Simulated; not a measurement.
# O12Sr4Fe4, PBE +U: a self-consistent calculation at fixed positions

Program: an electronic-structure code (development build), plane waves with its own PAW datasets. The cell is a known structure type with other elements put in, at an estimated volume. It was generated, and needn't be a real material.

## Input

Lengths are in Å, energies in eV and positions fractional. Keys for the starting density, mixing and convergence are left out.

```yaml
crystal:
  lattice:
    - [2.75513237, 4.77203317, 0.0]
    - [-2.75513237, 4.77203317, 4.65526528]
    - [5.51026474, 0.0, 4.65526528]
  atoms:
    - { symbol: O, position: [0.09925, 0.19975, 0.05025] }
    - { symbol: O, position: [0.59925, 0.69975, 0.55025] }
    - { symbol: O, position: [0.125, 0.0245, 0.7255] }
    - { symbol: O, position: [0.625, 0.5245, 0.2255] }
    - { symbol: O, position: [0.15075, 0.69975, 0.55025] }
    - { symbol: O, position: [0.65075, 0.19975, 0.05025] }
    - { symbol: O, position: [0.40075, 0.30025, 0.44975] }
    - { symbol: O, position: [0.90075, 0.80025, 0.94975] }
    - { symbol: O, position: [0.375, 0.4755, 0.7745] }
    - { symbol: O, position: [0.875, 0.9755, 0.2745] }
    - { symbol: O, position: [0.34925, 0.80025, 0.94975] }
    - { symbol: O, position: [0.84925, 0.30025, 0.44975] }
    - { symbol: Sr, position: [0.125, 0.5417, 0.2083] }
    - { symbol: Sr, position: [0.625, 0.0417, 0.7083] }
    - { symbol: Sr, position: [0.37495, 0.95835, 0.29165] }
    - { symbol: Sr, position: [0.87495, 0.45835, 0.79165] }
    - { symbol: Fe, position: [0.0, 0.0, 0.0], spin: 4.0 }
    - { symbol: Fe, position: [0.5, 0.5, 0.5], spin: 4.0 }
    - { symbol: Fe, position: [0.25, 0.75, 0.75], spin: 4.0 }
    - { symbol: Fe, position: [0.75, 0.25, 0.25], spin: 4.0 }
kpoints:
  mp_grid: { grid: [4, 3, 3], shift: [0.5, 0.0, 0.0] }
magnetization:
  spin_polarized: true
scf:
  occupations: { method: fermi_dirac }
hamiltonian:
  pseudopotentials: { kind: paw }
  xc: pbe
  hubbard:
    projectors: all-electron-ortho-atomic
    sites: [{ species: Fe, l: d, u_eff: 5.96 }]
basis:
  ecutwfc: 420
```

## Result

- Free energy: -38900.4141 eV per cell, -1945.0207 eV per atom (its zero depends on the PAW datasets)
- Energy extrapolated to zero smearing: -38900.4141 eV per cell
- Valence electrons: 176
- k-points at the start of the run: 18 (the crystal's symmetry wasn't imposed)
- Spin: collinear
- Total spin moment of the cell: about 8.0 μB

Electrons near each atom are the smooth valence density's integral over a sphere (radii in Å: O 0.95, Sr 1.40, Fe 1.40). The spheres may overlap, only waves up to 11 Å⁻¹ are summed, and the values aren't ionic charges. The spin moments are the program's own, from other spheres that don't overlap.

| Atom | Electrons | Spin moment, μB |
|---|---|---|
| O 1 | 5.74 | -0.06 |
| O 2 | 5.74 | -0.06 |
| O 3 | 5.73 | -0.05 |
| O 4 | 5.73 | -0.05 |
| O 5 | 5.74 | -0.05 |
| O 6 | 5.74 | -0.05 |
| O 7 | 5.74 | -0.06 |
| O 8 | 5.74 | -0.06 |
| O 9 | 5.73 | -0.05 |
| O 10 | 5.73 | -0.05 |
| O 11 | 5.74 | -0.05 |
| O 12 | 5.74 | -0.05 |
| Sr 13 | 7.97 | 0.00 |
| Sr 14 | 7.97 | 0.00 |
| Sr 15 | 7.97 | 0.00 |
| Sr 16 | 7.97 | 0.00 |
| Fe 17 | 17.96 | 1.95 |
| Fe 18 | 17.96 | 1.95 |
| Fe 19 | 17.97 | 1.90 |
| Fe 20 | 17.97 | 1.90 |

Long-wave Fourier components of the smooth valence density, as the integral over the cell of the density times exp(-iG·r), in electrons:

| h k l | d, Å | Re | Im |
|---|---|---|---|
| 1 1 0 | 4.772 | 59.4 | 0.00 |
| 0 1 -1 | 4.772 | 59.4 | 0.00 |
| 1 0 1 | 4.772 | 59.4 | 0.00 |
| 0 1 1 | 4.655 | -0.03 | 0.00 |
| 1 0 -1 | 3.332 | 5.32 | 0.00 |
| 1 2 1 | 3.332 | -5.48 | 0.00 |
| 0 0 2 | 3.332 | -5.27 | -0.01 |
| 1 1 2 | 3.332 | 5.20 | 0.01 |
| 0 2 0 | 3.332 | 5.17 | -0.01 |
| 1 -1 0 | 3.332 | -5.30 | -0.01 |
| 1 2 -1 | 2.755 | 44.0 | -0.01 |
| 2 1 1 | 2.755 | 44.0 | 0.01 |
| 1 -1 2 | 2.755 | 43.9 | 0.01 |
| 2 2 0 | 2.386 | 10.9 | 0.00 |

This state isn't known to be the ground state.
